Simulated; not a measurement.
# Br8Na4Mn2, r2SCAN: a self-consistent calculation at fixed positions

Program: an electronic-structure code (development build), plane waves with its own PAW datasets. The cell is a known structure type with other elements put in, then strained and with its atoms displaced. It was generated, and needn't be a real material.

## Input

Lengths are in Å, energies in eV and positions fractional. Keys for the starting density, mixing and convergence are left out.

```yaml
crystal:
  lattice:
    - [7.09603, -0.012665, 0.020898]
    - [-0.021675, 12.196047, -0.06027]
    - [0.01164, -0.019616, 3.931323]
  atoms:
    - { symbol: Br, position: [0.093357, 0.193404, 0.116765] }
    - { symbol: Br, position: [0.900578, 0.798382, 0.002647] }
    - { symbol: Br, position: [0.682069, 0.291925, 0.96921] }
    - { symbol: Br, position: [0.401902, 0.687957, 0.95853] }
    - { symbol: Na, position: [0.413257, 0.191524, 0.544218] }
    - { symbol: Na, position: [0.617076, 0.832233, 0.525048] }
    - { symbol: Na, position: [0.936313, 0.312376, 0.508662] }
    - { symbol: Na, position: [0.104299, 0.689192, 0.488697] }
    - { symbol: Mn, position: [0.994345, 0.019846, 0.970055] }
    - { symbol: Mn, position: [0.481489, 0.498891, 0.999241] }
    - { symbol: Br, position: [0.239031, 0.960171, 0.564031] }
    - { symbol: Br, position: [0.768863, 0.037488, 0.465218] }
    - { symbol: Br, position: [0.737729, 0.539627, 0.554893] }
    - { symbol: Br, position: [0.285904, 0.445518, 0.541196] }
kpoints:
  mp_grid: { grid: [3, 2, 5], shift: [0.0, 0.5, 0.5] }
magnetization:
  spin_polarized: false
scf:
  occupations: { method: fermi_dirac }
  lower_state_search: "off"
hamiltonian:
  pseudopotentials: { kind: paw }
  xc: r2scan
basis:
  ecutwfc: 500
```

## Result

- Free energy: -36117.9612 eV per cell, -2579.8544 eV per atom (its zero depends on the PAW datasets)
- Energy extrapolated to zero smearing: -36117.7365 eV per cell
- Valence electrons: 122
- k-points at the start of the run: 15
- Spin: not polarised

Electrons near each atom are the smooth valence density's integral over a sphere (radii in Å: Br 1.40, Na 1.40, Mn 1.40). The spheres may overlap, only waves up to 11 Å⁻¹ are summed, and the values aren't ionic charges.

| Atom | Electrons |
|---|---|
| Br 1 | 6.32 |
| Br 2 | 6.18 |
| Br 3 | 6.18 |
| Br 4 | 6.21 |
| Na 5 | 8.21 |
| Na 6 | 8.27 |
| Na 7 | 8.50 |
| Na 8 | 8.26 |
| Mn 9 | 14.33 |
| Mn 10 | 14.26 |
| Br 11 | 6.14 |
| Br 12 | 6.18 |
| Br 13 | 6.11 |
| Br 14 | 6.20 |

Long-wave Fourier components of the smooth valence density, as its integral over the cell times exp(-iG·r), in electrons:

| h k l | d, Å | Re | Im |
|---|---|---|---|
| 0 1 0 | 12.195 | 0.98 | -3.08 |
| 1 0 0 | 7.096 | 2.89 | 0.76 |
| 1 -1 0 | 6.143 | 23.9 | 6.31 |
| 1 1 0 | 6.124 | 24.5 | 0.23 |
| 0 2 0 | 6.098 | 6.18 | -2.06 |
| 1 -2 0 | 4.633 | 5.97 | 1.12 |
| 1 2 0 | 4.617 | -14.1 | -3.16 |
| 0 3 0 | 4.065 | -0.31 | -1.47 |
| 0 0 1 | 3.931 | -5.74 | 7.64 |
| 0 1 -1 | 3.752 | 0.08 | -0.28 |
| 0 1 1 | 3.731 | -2.48 | 0.18 |
| 2 0 0 | 3.548 | 19.8 | 3.17 |
| 1 -3 0 | 3.533 | 38.0 | 4.83 |
| 1 3 0 | 3.522 | 32.8 | -7.62 |

This state isn't known to be the ground state.
